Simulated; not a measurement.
# Si2SmAg2, PBE +U: a self-consistent calculation at fixed positions

Program: an electronic-structure code (development build), plane waves with its own PAW datasets. The cell is strained, with displaced atoms. It was generated, and needn't be a real material.

## Input

Lengths are in Å, energies in eV and positions fractional. Keys for the starting density, mixing and convergence are left out.

```yaml
crystal:
  lattice:
    - [-0.057681, 4.005155, -0.01508]
    - [4.213675, -0.057681, -0.041554]
    - [2.131272, 1.99307, -5.40293]
  atoms:
    - { symbol: Si, position: [0.409811, 0.389907, 0.229018] }
    - { symbol: Si, position: [0.637584, 0.616591, 0.728731] }
    - { symbol: Sm, position: [0.913668, 0.107208, 0.999053] }
    - { symbol: Ag, position: [0.696226, 0.205868, 0.528079] }
    - { symbol: Ag, position: [0.226457, 0.794651, 0.528998] }
kpoints:
  mp_grid: { grid: [5, 5, 4], shift: [0.0, 0.5, 0.0] }
magnetization:
  spin_polarized: true
scf:
  occupations: { method: fermi_dirac, width: 0.1326 }
hamiltonian:
  pseudopotentials: { kind: paw }
  xc: pbe
  hubbard:
    projectors: all-electron-ortho-atomic
    sites: [{ species: Sm, l: f, u_eff: 5.02 }]
basis:
  ecutwfc: 420
```

## Result

- Free energy: -24695.6890 eV per cell, -4939.1378 eV per atom (its zero depends on the PAW datasets)
- Energy extrapolated to zero smearing: -24695.6251 eV per cell
- Valence electrons: 62
- k-points at the start of the run: 51
- Spin: collinear
- Total spin moment of the cell: about 6.0 μB

Electrons near each atom are the smooth valence density's integral over a sphere (radii in Å: Si 1.40, Sm 1.40, Ag 1.40). The spheres may overlap, only waves up to 11 Å⁻¹ are summed, and the values aren't ionic charges. The spin moments are the program's own, from other spheres that don't overlap.

| Atom | Electrons | Spin moment, μB |
|---|---|---|
| Si 1 | 3.48 | 0.01 |
| Si 2 | 3.98 | -0.01 |
| Sm 3 | 13.96 | 5.62 |
| Ag 4 | 18.56 | 0.00 |
| Ag 5 | 18.60 | 0.00 |

Eigenvalues of the Hubbard occupation matrices (spin up; spin down):

- Sm 3 4f: 0.00 0.87 0.97 0.98 0.98 0.98 0.99; 0.00 0.00 0.00 0.00 0.00 0.00 0.00

Long-wave Fourier components of the smooth valence density, as the integral over the cell of the density times exp(-iG·r), in electrons:

| h k l | d, Å | Re | Im |
|---|---|---|---|
| 0 0 1 | 5.374 | -19.6 | 5.98 |
| 0 1 1 | 3.948 | -2.04 | -5.65 |
| 0 1 0 | 3.895 | 13.7 | -6.77 |
| 1 0 1 | 3.762 | 9.50 | 5.79 |
| 1 0 0 | 3.743 | 3.72 | 5.25 |
| 1 -1 0 | 2.944 | -18.7 | 1.81 |
| 1 1 1 | 2.862 | -12.4 | -2.53 |
| 0 1 2 | 2.756 | 13.8 | -7.03 |
| 0 1 -1 | 2.702 | 0.89 | -6.23 |
| 0 0 2 | 2.687 | 27.9 | -8.43 |
| 1 0 2 | 2.680 | 5.45 | 4.52 |
| 1 0 -1 | 2.659 | 9.44 | 4.57 |
| 1 -1 -1 | 2.591 | 22.6 | 16.0 |
| 1 -1 1 | 2.573 | 24.3 | 8.40 |

This state isn't known to be the ground state. An open f shell has many self-consistent states, and a run often ends in a higher one.
